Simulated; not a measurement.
# CsHgBr3, PBE: a self-consistent calculation at fixed positions

Program: an electronic-structure code (development build), plane waves with its own PAW datasets. The cell matches entry 1010118 of the Crystallography Open Database, at 1.046 times its volume per atom.

## Input

Lengths are in Å, energies in eV and positions fractional. Keys for the starting density, mixing and convergence are left out.

```yaml
crystal:
  lattice:
    - [5.856828, 0.0, 0.0]
    - [0.0, 5.856828, 0.0]
    - [0.0, 0.0, 5.856828]
  atoms:
    - { symbol: Cs, position: [0.0, 0.0, 0.0] }
    - { symbol: Hg, position: [0.5, 0.5, 0.5] }
    - { symbol: Br, position: [0.0, 0.5, 0.5] }
    - { symbol: Br, position: [0.5, 0.0, 0.5] }
    - { symbol: Br, position: [0.5, 0.5, 0.0] }
kpoints:
  mp_grid: { grid: [3, 3, 3], shift: [0.5, 0.5, 0.5] }
magnetization:
  spin_polarized: false
scf:
  occupations: { method: fermi_dirac }
  lower_state_search: "off"
hamiltonian:
  pseudopotentials: { kind: paw }
  xc: pbe
basis:
  ecutwfc: 420
```

## Result

- Free energy: -27838.6432 eV per cell, -5567.7286 eV per atom (its zero depends on the PAW datasets)
- Energy extrapolated to zero smearing: -27838.6307 eV per cell
- Valence electrons: 50
- k-points at the start of the run: 4
- Spin: not polarised

Electrons near each atom are the smooth valence density's integral over a sphere (radii in Å: Cs 1.40, Hg 1.40, Br 1.40). The spheres may overlap, only waves up to 11 Å⁻¹ are summed, and the values aren't ionic charges.

| Atom | Electrons |
|---|---|
| Cs 1 | 6.66 |
| Hg 2 | 18.32 |
| Br 3 | 6.00 |
| Br 4 | 6.00 |
| Br 5 | 6.00 |

Long-wave Fourier components of the smooth valence density, as its integral over the cell times exp(-iG·r), in electrons:

| h k l | d, Å | Re | Im |
|---|---|---|---|
| 0 0 1 | 5.857 | -16.5 | 0.00 |
| 0 1 0 | 5.857 | -16.5 | 0.00 |
| 1 0 0 | 5.857 | -16.5 | 0.00 |
| 0 1 1 | 4.141 | 15.6 | 0.00 |
| 0 1 -1 | 4.141 | 15.6 | 0.00 |
| 1 0 1 | 4.141 | 15.6 | 0.00 |
| 1 0 -1 | 4.141 | 15.6 | 0.00 |
| 1 1 0 | 4.141 | 15.6 | 0.00 |
| 1 -1 0 | 4.141 | 15.6 | 0.00 |
| 1 1 1 | 3.381 | 0.55 | 0.00 |
| 1 1 -1 | 3.381 | 0.55 | 0.00 |
| 1 -1 1 | 3.381 | 0.55 | 0.00 |
| 1 -1 -1 | 3.381 | 0.55 | 0.00 |
| 0 0 2 | 2.928 | 23.2 | 0.00 |

This state isn't known to be the ground state.
